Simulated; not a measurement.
# O20Er10Na10, LDA: a self-consistent calculation at fixed positions

Program: an electronic-structure code (development build), plane waves with its own PAW datasets. The cell is a slab in vacuum. It was generated, and needn't be a real material.

## Input

Lengths are in Å, energies in eV and positions fractional. Keys for the starting density, mixing and convergence are left out.

```yaml
crystal:
  lattice:
    - [4.597095, 0.0, 0.0]
    - [2.316701, 5.416144, 0.0]
    - [0.0, 0.0, 36.95305209]
  atoms:
    - { symbol: O, position: [0.043914, 0.827488, 0.3140149] }
    - { symbol: O, position: [0.816183, 0.165624, 0.42565417] }
    - { symbol: O, position: [0.601147, 0.499419, 0.53956112] }
    - { symbol: O, position: [0.381515, 0.826514, 0.65310078] }
    - { symbol: O, position: [0.145942, 0.153538, 0.76559558] }
    - { symbol: O, position: [0.340716, 0.254518, 0.28327903] }
    - { symbol: O, position: [0.123172, 0.578146, 0.39633133] }
    - { symbol: O, position: [0.909038, 0.902239, 0.51134187] }
    - { symbol: O, position: [0.672804, 0.245958, 0.62513749] }
    - { symbol: O, position: [0.460881, 0.576331, 0.73879111] }
    - { symbol: O, position: [0.988684, 0.999621, 0.23317986] }
    - { symbol: O, position: [0.763561, 0.319699, 0.34795373] }
    - { symbol: O, position: [0.557912, 0.646511, 0.46009965] }
    - { symbol: O, position: [0.329575, 0.981551, 0.57529866] }
    - { symbol: O, position: [0.131373, 0.290071, 0.69003045] }
    - { symbol: O, position: [0.69276, 0.570375, 0.26182774] }
    - { symbol: O, position: [0.474982, 0.892586, 0.37622118] }
    - { symbol: O, position: [0.25834, 0.212376, 0.49003171] }
    - { symbol: O, position: [0.039879, 0.567329, 0.60401404] }
    - { symbol: O, position: [0.819862, 0.898346, 0.7174117] }
    - { symbol: Er, position: [0.854856, 0.203929, 0.28581757] }
    - { symbol: Er, position: [0.653797, 0.527339, 0.40088771] }
    - { symbol: Er, position: [0.421494, 0.862513, 0.51516194] }
    - { symbol: Er, position: [0.227909, 0.181207, 0.62821862] }
    - { symbol: Er, position: [0.999007, 0.512687, 0.74195989] }
    - { symbol: Er, position: [0.168341, 0.624492, 0.25679802] }
    - { symbol: Er, position: [0.941807, 0.940788, 0.37021496] }
    - { symbol: Er, position: [0.720646, 0.275993, 0.48577423] }
    - { symbol: Er, position: [0.502138, 0.614397, 0.60034299] }
    - { symbol: Er, position: [0.285111, 0.930994, 0.71355394] }
    - { symbol: Na, position: [0.471481, 0.042576, 0.2300216] }
    - { symbol: Na, position: [0.245313, 0.367023, 0.34342364] }
    - { symbol: Na, position: [0.047363, 0.690829, 0.45753132] }
    - { symbol: Na, position: [0.81835, 0.030507, 0.56954576] }
    - { symbol: Na, position: [0.602405, 0.346649, 0.68549861] }
    - { symbol: Na, position: [0.552975, 0.78658, 0.31531046] }
    - { symbol: Na, position: [0.332557, 0.128174, 0.42915166] }
    - { symbol: Na, position: [0.12183, 0.432727, 0.54268344] }
    - { symbol: Na, position: [0.893773, 0.770834, 0.65704883] }
    - { symbol: Na, position: [0.68183, 0.100193, 0.76997841] }
kpoints:
  mp_grid: { grid: [4, 4, 1], shift: [0.5, 0.0, 0.0] }
magnetization:
  spin_polarized: false
scf:
  occupations: { method: fermi_dirac }
  lower_state_search: "off"
hamiltonian:
  pseudopotentials: { kind: paw }
  xc: lda
efield:
  axis: 3
  dipole_correction: true
  amplitude: -0.159
basis:
  ecutwfc: 420
```

## Result

- Free energy: -144439.4128 eV per cell, -3610.9853 eV per atom (its zero depends on the PAW datasets)
- Energy extrapolated to zero smearing: -144436.7813 eV per cell
- Valence electrons: 430
- k-points at the start of the run: 8
- Spin: not polarised

Electrons near each atom are the smooth valence density's integral over a sphere (radii in Å: O 0.95, Er 1.40, Na 1.40). The spheres may overlap, only waves up to 11 Å⁻¹ are summed, and the values aren't ionic charges.

| Atom | Electrons |
|---|---|
| O 1 | 5.64 |
| O 2 | 5.64 |
| O 3 | 5.64 |
| O 4 | 5.67 |
| O 5 | 5.60 |
| O 6 | 5.64 |
| O 7 | 5.65 |
| O 8 | 5.64 |
| O 9 | 5.64 |
| O 10 | 5.63 |
| O 11 | 5.59 |
| O 12 | 5.64 |
| O 13 | 5.63 |
| O 14 | 5.66 |
| O 15 | 5.66 |
| O 16 | 5.62 |
| O 17 | 5.64 |
| O 18 | 5.67 |
| O 19 | 5.63 |
| O 20 | 5.64 |
| Er 21 | 20.22 |
| Er 22 | 20.28 |
| Er 23 | 20.30 |
| Er 24 | 20.27 |
| Er 25 | 20.20 |
| Er 26 | 20.14 |
| Er 27 | 20.26 |
| Er 28 | 20.21 |
| Er 29 | 20.25 |
| Er 30 | 20.33 |
| Na 31 | 8.44 |
| Na 32 | 8.57 |
| Na 33 | 8.55 |
| Na 34 | 8.56 |
| Na 35 | 8.55 |
| Na 36 | 8.56 |
| Na 37 | 8.55 |
| Na 38 | 8.54 |
| Na 39 | 8.57 |
| Na 40 | 8.44 |

Long-wave Fourier components of the smooth valence density, as the integral over the cell of the density times exp(-iG·r), in electrons:

| h k l | d, Å | Re | Im |
|---|---|---|---|
| 0 0 1 | 36.953 | -235 | 0.32 |
| 0 0 2 | 18.477 | -52.3 | -0.57 |
| 0 0 3 | 12.318 | 66.8 | 0.03 |
| 0 0 4 | 9.238 | 50.8 | 0.30 |
| 0 0 5 | 7.391 | -26.4 | 1.10 |
| 0 0 6 | 6.159 | -51.1 | -2.16 |
| 0 1 0 | 5.416 | 6.99 | -2.62 |
| 0 1 1 | 5.359 | 1.96 | 0.70 |
| 0 1 -1 | 5.359 | -2.78 | -1.85 |
| 0 0 7 | 5.279 | 1.29 | 0.24 |
| 0 1 2 | 5.197 | -1.93 | -2.31 |
| 0 1 -2 | 5.197 | -7.33 | 6.50 |
| 0 1 3 | 4.958 | -0.88 | 4.65 |
| 0 1 -3 | 4.958 | 0.54 | -0.06 |

This state isn't known to be the ground state. Spin polarisation was switched off, and a magnetic state may lie much lower.
